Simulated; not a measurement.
# Rh2Se4Cd, a composed functional: a self-consistent calculation at fixed positions

Program: an electronic-structure code (development build), plane waves with its own PAW datasets. The cell is a crystal's, with a point defect. It was generated, and needn't be a real material.

## Input

Lengths are in Å, energies in eV and positions fractional. Keys for the starting density, mixing and convergence are left out.

```yaml
crystal:
  lattice:
    - [-0.034689, 5.904672, 0.072223]
    - [5.622693, -0.034689, 0.067227]
    - [2.733273, 2.869749, -5.070053]
  atoms:
    - { symbol: Rh, position: [0.491948, 0.452355, 0.991949] }
    - { symbol: Se, position: [0.7566, 0.258483, 0.489981] }
    - { symbol: Cd, position: [0.024631, 0.987873, 0.976947] }
    - { symbol: Se, position: [0.376353, 0.414747, 0.735079] }
    - { symbol: Se, position: [0.595243, 0.087305, 0.285242] }
    - { symbol: Se, position: [0.86896, 0.872198, 0.727186] }
    - { symbol: Rh, position: [0.13231, 0.561407, 0.288233] }
kpoints:
  mp_grid: { grid: [4, 4, 4], shift: [0.5, 0.0, 0.0] }
magnetization:
  spin_polarized: false
scf:
  occupations: { method: cold, width: 0.0415 }
  lower_state_search: "off"
hamiltonian:
  pseudopotentials: { kind: paw }
  xc: { exchange: r2scan, correlation: pbesol }
total_charge: -1
basis:
  ecutwfc: 500
```

## Result

- Free energy: -43046.7846 eV per cell, -6149.5407 eV per atom (its zero depends on the PAW datasets)
- Energy extrapolated to zero smearing: -43046.7843 eV per cell
- Valence electrons: 119
- k-points at the start of the run: 32
- Spin: not polarised

Electrons near each atom are the smooth valence density's integral over a sphere (radii in Å: Rh 1.40, Se 1.40, Cd 1.40). The spheres may overlap, only waves up to 11 Å⁻¹ are summed, and the values aren't ionic charges.

| Atom | Electrons |
|---|---|
| Rh 1 | 16.61 |
| Se 2 | 15.36 |
| Cd 3 | 18.92 |
| Se 4 | 15.49 |
| Se 5 | 15.18 |
| Se 6 | 15.20 |
| Rh 7 | 16.34 |

Long-wave Fourier components of the smooth valence density, as its integral over the cell times exp(-iG·r), in electrons:

| h k l | d, Å | Re | Im |
|---|---|---|---|
| 1 0 0 | 5.175 | 1.04 | 7.86 |
| 0 0 1 | 5.138 | 7.96 | 2.29 |
| 1 0 1 | 5.064 | -0.15 | -13.8 |
| 0 1 0 | 4.982 | -1.16 | -15.3 |
| 0 1 1 | 4.882 | -1.19 | 11.0 |
| 1 -1 0 | 4.096 | 16.0 | 2.57 |
| 1 1 1 | 4.046 | 15.6 | 10.3 |
| 1 1 0 | 3.233 | 29.5 | 45.2 |
| 1 -1 1 | 3.203 | 40.8 | 39.0 |
| 1 -1 -1 | 3.203 | 35.0 | -53.8 |
| 1 1 2 | 3.126 | 36.1 | -35.9 |
| 1 0 -1 | 2.995 | 2.97 | -15.7 |
| 0 1 -1 | 2.957 | 8.26 | 7.93 |
| 2 0 1 | 2.951 | -7.74 | -2.23 |

This state isn't known to be the ground state.
